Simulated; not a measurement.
# NaCrS2, a composed functional: a self-consistent calculation at fixed positions

Program: an electronic-structure code (development build), plane waves with its own PAW datasets. The cell is a known structure type with other elements put in, at an estimated volume. It was generated, and needn't be a real material.

## Input

Lengths are in Å, energies in eV and positions fractional. Keys for the starting density, mixing and convergence are left out.

```yaml
crystal:
  lattice:
    - [1.77771628, 3.0790892, 0.0]
    - [-1.77771628, 3.0790892, 0.0]
    - [0.0, -2.05272614, 6.42600444]
  atoms:
    - { symbol: Na, position: [0.5, 0.5, 0.5] }
    - { symbol: Cr, position: [0.0, 0.0, 0.0], spin: 3.0 }
    - { symbol: S, position: [0.2655, 0.2655, 0.7965] }
    - { symbol: S, position: [0.7345, 0.7345, 0.2035] }
kpoints:
  mp_grid: { grid: [4, 4, 2], shift: [0, 0, 0] }
magnetization:
  spin_polarized: true
scf:
  occupations: { method: fermi_dirac }
hamiltonian:
  pseudopotentials: { kind: paw }
  xc:
    exchange: pbe
    correlation: pbe
    exx: { coeff: 0.371, omega: 0.235 }
basis:
  ecutwfc: 420
```

## Result

The hybrid ran on the mesh above. Its free energy and density were then corrected to a 6×6×3 mesh, by adding the change that a PBE run showed between the two meshes.

- Free energy: -6673.8330 eV per cell, -1668.4583 eV per atom (its zero depends on the PAW datasets)
- Valence electrons: 35
- k-points at the start of the run: 14
- Spin: collinear
- Total spin moment of the cell: about 3.0 μB

Electrons near each atom are the smooth valence density's integral over a sphere (radii in Å: Na 1.40, Cr 1.40, S 1.32). The spheres may overlap, only waves up to 11 Å⁻¹ are summed, and the values aren't ionic charges. The spin moments are the program's own, from other spheres that don't overlap.

| Atom | Electrons | Spin moment, μB |
|---|---|---|
| Na 1 | 8.34 | 0.00 |
| Cr 2 | 13.26 | 2.92 |
| S 3 | 5.49 | -0.09 |
| S 4 | 5.49 | -0.09 |

Long-wave Fourier components of the smooth valence density, as its integral over the cell times exp(-iG·r), in electrons:

| h k l | d, Å | Re | Im |
|---|---|---|---|
| 0 0 1 | 6.426 | 7.28 | 0.00 |
| 0 0 2 | 3.213 | 11.5 | 0.00 |
| 1 1 -1 | 3.041 | 2.14 | 0.00 |
| 0 1 0 | 3.041 | 2.14 | 0.00 |
| 1 0 0 | 3.041 | 2.14 | 0.00 |
| 1 1 0 | 2.933 | 10.7 | 0.00 |
| 0 1 -1 | 2.933 | 10.7 | 0.00 |
| 1 0 -1 | 2.933 | 10.7 | 0.00 |
| 0 1 1 | 2.595 | 18.3 | 0.00 |
| 1 0 1 | 2.595 | 18.3 | 0.00 |
| 1 1 -2 | 2.595 | 18.3 | 0.00 |
| 0 1 -2 | 2.406 | 0.36 | 0.00 |
| 1 0 -2 | 2.406 | 0.36 | 0.00 |
| 1 1 1 | 2.406 | 0.36 | 0.00 |

This state isn't known to be the ground state.
